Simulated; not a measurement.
# Cr2F6, PBE: a self-consistent calculation at fixed positions

Program: an electronic-structure code (development build), plane waves with its own PAW datasets. The cell is strained, with displaced atoms. It was generated, and needn't be a real material.

## Input

Lengths are in Å, energies in eV and positions fractional. Keys for the starting density, mixing and convergence are left out.

```yaml
crystal:
  lattice:
    - [2.497197, 4.12235, -0.104475]
    - [-2.656036, 4.214056, 0.064029]
    - [-0.095904, -2.79943, 4.50672]
  atoms:
    - { symbol: Cr, position: [0.989898, 0.988996, 0.974057] }
    - { symbol: Cr, position: [0.487506, 0.499553, 0.49643] }
    - { symbol: F, position: [0.855617, 0.635315, 0.744419] }
    - { symbol: F, position: [0.280521, 0.851233, 0.766478] }
    - { symbol: F, position: [0.666284, 0.252512, 0.741363] }
    - { symbol: F, position: [0.125178, 0.372332, 0.261841] }
    - { symbol: F, position: [0.729765, 0.141498, 0.216551] }
    - { symbol: F, position: [0.352001, 0.762957, 0.269266] }
kpoints:
  mp_grid: { grid: [5, 4, 4], shift: [0.0, 0.0, 0.0] }
magnetization:
  spin_polarized: false
scf:
  occupations: { method: fermi_dirac }
  lower_state_search: "off"
hamiltonian:
  pseudopotentials: { kind: paw }
  xc: pbe
basis:
  ecutwfc: 420
```

## Result

- Free energy: -11606.6291 eV per cell, -1450.8286 eV per atom (its zero depends on the PAW datasets)
- Energy extrapolated to zero smearing: -11606.4361 eV per cell
- Valence electrons: 70
- k-points at the start of the run: 42
- Spin: not polarised

Electrons near each atom are the smooth valence density's integral over a sphere (radii in Å: Cr 1.40, F 0.96). The spheres may overlap, only waves up to 11 Å⁻¹ are summed, and the values aren't ionic charges.

| Atom | Electrons |
|---|---|
| Cr 1 | 14.31 |
| Cr 2 | 14.73 |
| F 3 | 6.77 |
| F 4 | 6.73 |
| F 5 | 6.78 |
| F 6 | 6.75 |
| F 7 | 6.71 |
| F 8 | 6.74 |

Long-wave Fourier components of the smooth valence density, as its integral over the cell times exp(-iG·r), in electrons:

| h k l | d, Å | Re | Im |
|---|---|---|---|
| 0 0 1 | 4.486 | 0.03 | 1.65 |
| 0 1 0 | 4.292 | -0.40 | 1.10 |
| 1 0 0 | 4.029 | -0.57 | 0.78 |
| 1 1 -1 | 3.992 | -0.94 | -0.87 |
| 1 0 -1 | 3.731 | 27.6 | 1.01 |
| 0 1 -1 | 3.628 | 28.1 | -1.34 |
| 1 1 0 | 3.524 | 25.8 | 0.64 |
| 0 1 1 | 2.752 | 13.1 | 1.17 |
| 1 1 -2 | 2.632 | 8.85 | 0.83 |
| 1 0 1 | 2.575 | 10.3 | 3.33 |
| 1 -1 0 | 2.571 | 0.48 | 1.25 |
| 1 2 -1 | 2.483 | 3.11 | 1.49 |
| 2 1 -1 | 2.406 | 6.62 | 0.63 |
| 1 0 -2 | 2.348 | -4.84 | -2.75 |

This state isn't known to be the ground state.
